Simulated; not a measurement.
# O6CoReSr2, r2SCAN: a self-consistent calculation at fixed positions

Program: an electronic-structure code (development build), plane waves with its own PAW datasets. The cell is strained, with displaced atoms. It was generated, and needn't be a real material.

## Input

Lengths are in Å, energies in eV and positions fractional. Keys for the starting density, mixing and convergence are left out.

```yaml
crystal:
  lattice:
    - [0.079697, 5.400584, -0.064366]
    - [5.578893, 0.079697, -0.025612]
    - [2.847599, 2.786141, -3.907003]
  atoms:
    - { symbol: O, position: [0.230132, 0.294521, 0.996028] }
    - { symbol: O, position: [0.279259, 0.757901, 0.996069] }
    - { symbol: O, position: [0.794474, 0.712781, 0.982116] }
    - { symbol: O, position: [0.700646, 0.205617, 0.019741] }
    - { symbol: Co, position: [0.003947, 0.037002, 0.972696] }
    - { symbol: Re, position: [0.487221, 0.50014, 0.001816] }
    - { symbol: Sr, position: [0.755588, 0.238977, 0.512432] }
    - { symbol: Sr, position: [0.245228, 0.765374, 0.499245] }
    - { symbol: O, position: [0.283989, 0.262751, 0.457634] }
    - { symbol: O, position: [0.723352, 0.763262, 0.5278] }
kpoints:
  mp_grid: { grid: [4, 4, 5], shift: [0.5, 0.5, 0.0] }
magnetization:
  spin_polarized: false
scf:
  occupations: { method: fermi_dirac }
  lower_state_search: "off"
hamiltonian:
  pseudopotentials: { kind: paw }
  xc: r2scan
basis:
  ecutwfc: 500
```

## Result

- Free energy: -26539.5613 eV per cell, -2653.9561 eV per atom (its zero depends on the PAW datasets)
- Energy extrapolated to zero smearing: -26539.4610 eV per cell
- Valence electrons: 88
- k-points at the start of the run: 40
- Spin: not polarised

Electrons near each atom are the smooth valence density's integral over a sphere (radii in Å: O 0.95, Co 1.39, Re 1.40, Sr 1.40). The spheres may overlap, only waves up to 11 Å⁻¹ are summed, and the values aren't ionic charges.

| Atom | Electrons |
|---|---|
| O 1 | 5.85 |
| O 2 | 5.86 |
| O 3 | 5.75 |
| O 4 | 5.83 |
| Co 5 | 17.09 |
| Re 6 | 15.45 |
| Sr 7 | 8.08 |
| Sr 8 | 8.11 |
| O 9 | 5.90 |
| O 10 | 5.83 |

Long-wave Fourier components of the smooth valence density, as its integral over the cell times exp(-iG·r), in electrons:

| h k l | d, Å | Re | Im |
|---|---|---|---|
| 0 1 1 | 4.540 | -1.58 | -0.76 |
| 0 1 0 | 4.502 | 3.39 | -3.03 |
| 1 0 1 | 4.474 | 2.07 | 1.42 |
| 1 0 0 | 4.376 | 1.70 | -1.40 |
| 1 1 1 | 3.936 | 21.4 | 1.11 |
| 0 0 1 | 3.861 | 22.2 | 2.45 |
| 1 -1 0 | 3.824 | 20.5 | 4.12 |
| 1 1 2 | 2.789 | 19.3 | 1.16 |
| 0 2 1 | 2.788 | 20.2 | -6.82 |
| 1 -1 1 | 2.732 | 17.3 | 4.83 |
| 1 1 0 | 2.724 | 17.8 | 0.52 |
| 1 -1 -1 | 2.703 | 18.3 | 0.48 |
| 2 0 1 | 2.699 | 19.6 | 2.26 |
| 1 2 2 | 2.398 | 9.28 | -1.16 |

This state isn't known to be the ground state.
